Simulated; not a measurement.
# Ag3Tb3Ge3, PBE: a self-consistent calculation at fixed positions

Program: an electronic-structure code (development build), plane waves with its own PAW datasets. The cell is a slab in vacuum. It was generated, and needn't be a real material.

## Input

Lengths are in Å, energies in eV and positions fractional. Keys for the starting density, mixing and convergence are left out.

```yaml
crystal:
  lattice:
    - [7.633676, 0.0, 0.0]
    - [0.113374, 4.158773, 0.0]
    - [0.0, 0.0, 18.115293]
  atoms:
    - { symbol: Ag, position: [0.722579, 0.068208, 0.165594] }
    - { symbol: Tb, position: [0.98746, 0.026262, 0.013183] }
    - { symbol: Tb, position: [0.959035, 0.083673, 0.317304] }
    - { symbol: Tb, position: [0.382373, 0.031494, 0.168494] }
    - { symbol: Ge, position: [0.579817, 0.493004, 0.235253] }
    - { symbol: Ge, position: [0.607637, 0.561401, 0.09951] }
    - { symbol: Ge, position: [0.043314, 0.578095, 0.184729] }
    - { symbol: Ag, position: [0.263457, 0.553139, 0.265506] }
    - { symbol: Ag, position: [0.241991, 0.407924, 0.058723] }
kpoints:
  mp_grid: { grid: [3, 4, 1], shift: [0.0, 0.5, 0.0] }
magnetization:
  spin_polarized: false
scf:
  occupations: { method: fermi_dirac }
  lower_state_search: "off"
hamiltonian:
  pseudopotentials: { kind: paw }
  xc: pbe
basis:
  ecutwfc: 420
```

## Result

- Free energy: -65469.4587 eV per cell, -7274.3843 eV per atom (its zero depends on the PAW datasets)
- Energy extrapolated to zero smearing: -65468.1223 eV per cell
- Valence electrons: 156
- k-points at the start of the run: 6
- Spin: not polarised

Electrons near each atom are the smooth valence density's integral over a sphere (radii in Å: Ag 1.40, Tb 1.40, Ge 1.40). The spheres may overlap, only waves up to 11 Å⁻¹ are summed, and the values aren't ionic charges.

| Atom | Electrons |
|---|---|
| Ag 1 | 18.36 |
| Tb 2 | 16.82 |
| Tb 3 | 16.80 |
| Tb 4 | 17.11 |
| Ge 5 | 13.17 |
| Ge 6 | 12.99 |
| Ge 7 | 12.99 |
| Ag 8 | 18.37 |
| Ag 9 | 18.13 |

Long-wave Fourier components of the smooth valence density, as its integral over the cell times exp(-iG·r), in electrons:

| h k l | d, Å | Re | Im |
|---|---|---|---|
| 0 0 1 | 18.115 | 63.3 | -111 |
| 0 0 2 | 9.058 | -34.8 | -54.3 |
| 1 0 0 | 7.631 | 8.05 | -13.0 |
| 1 0 1 | 7.032 | -7.84 | -2.07 |
| 1 0 -1 | 7.032 | 6.09 | -10.3 |
| 0 0 3 | 6.038 | -8.44 | 6.49 |
| 1 0 2 | 5.836 | 14.9 | 22.0 |
| 1 0 -2 | 5.836 | 14.1 | -24.3 |
| 1 0 3 | 4.735 | 40.5 | -12.3 |
| 1 0 -3 | 4.735 | 33.7 | -14.2 |
| 0 0 4 | 4.529 | 14.2 | -5.93 |
| 0 1 0 | 4.159 | -4.98 | -12.8 |
| 0 1 1 | 4.053 | -6.93 | 2.23 |
| 0 1 -1 | 4.053 | 4.33 | -15.6 |

This state isn't known to be the ground state.
